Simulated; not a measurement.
# Sb2V, HSE06: a self-consistent calculation at fixed positions

Program: an electronic-structure code (development build), plane waves with its own PAW datasets. The cell is a known structure type with other elements put in, then strained and with its atoms displaced. It was generated, and needn't be a real material.

## Input

Lengths are in Å, energies in eV and positions fractional. Keys for the starting density, mixing and convergence are left out.

```yaml
crystal:
  lattice:
    - [1.62042, 2.798586, -0.001986]
    - [1.624555, -2.800973, 0.001793]
    - [0.000454, 0.005117, -7.600814]
  atoms:
    - { symbol: Sb, position: [0.463741, 0.997249, 0.66171] }
    - { symbol: Sb, position: [0.005845, 0.473806, 0.340412] }
    - { symbol: V, position: [0.013101, 0.996034, 0.01054] }
kpoints:
  mp_grid: { grid: [4, 4, 2], shift: [0, 0, 0] }
magnetization:
  spin_polarized: false
scf:
  occupations: { method: fermi_dirac }
hamiltonian:
  pseudopotentials: { kind: paw }
  xc: hse06
basis:
  ecutwfc: 420
```

## Result

The hybrid ran on the mesh above. Its free energy and density were then corrected to a 6×6×3 mesh, by adding the change that a PBE run showed between the two meshes.

- Free energy: -15885.8911 eV per cell, -5295.2970 eV per atom (its zero depends on the PAW datasets)
- Valence electrons: 43
- k-points at the start of the run: 20
- Spin: not polarised

Electrons near each atom are the smooth valence density's integral over a sphere (radii in Å: Sb 1.40, V 1.40). The spheres may overlap, only waves up to 11 Å⁻¹ are summed, and the values aren't ionic charges.

| Atom | Electrons |
|---|---|
| Sb 1 | 13.08 |
| Sb 2 | 13.10 |
| V 3 | 11.64 |

Long-wave Fourier components of the smooth valence density, as its integral over the cell times exp(-iG·r), in electrons:

| h k l | d, Å | Re | Im |
|---|---|---|---|
| 0 0 1 | 7.601 | -2.50 | -0.69 |
| 0 0 2 | 3.800 | 0.43 | -1.16 |
| 0 1 0 | 2.809 | 7.94 | -1.03 |
| 1 0 0 | 2.806 | 8.03 | -2.84 |
| 1 -1 0 | 2.800 | -8.58 | -0.91 |
| 0 1 -1 | 2.636 | 8.63 | -12.0 |
| 0 1 1 | 2.635 | 6.24 | 13.6 |
| 1 0 1 | 2.633 | 8.42 | -13.2 |
| 1 0 -1 | 2.631 | 5.95 | 14.1 |
| 1 -1 1 | 2.628 | 18.2 | -1.31 |
| 1 -1 -1 | 2.626 | 12.8 | -0.24 |
| 0 0 3 | 2.534 | 22.0 | -1.73 |
| 0 1 -2 | 2.260 | 5.06 | 13.5 |
| 0 1 2 | 2.259 | 7.28 | -12.3 |

This state isn't known to be the ground state.
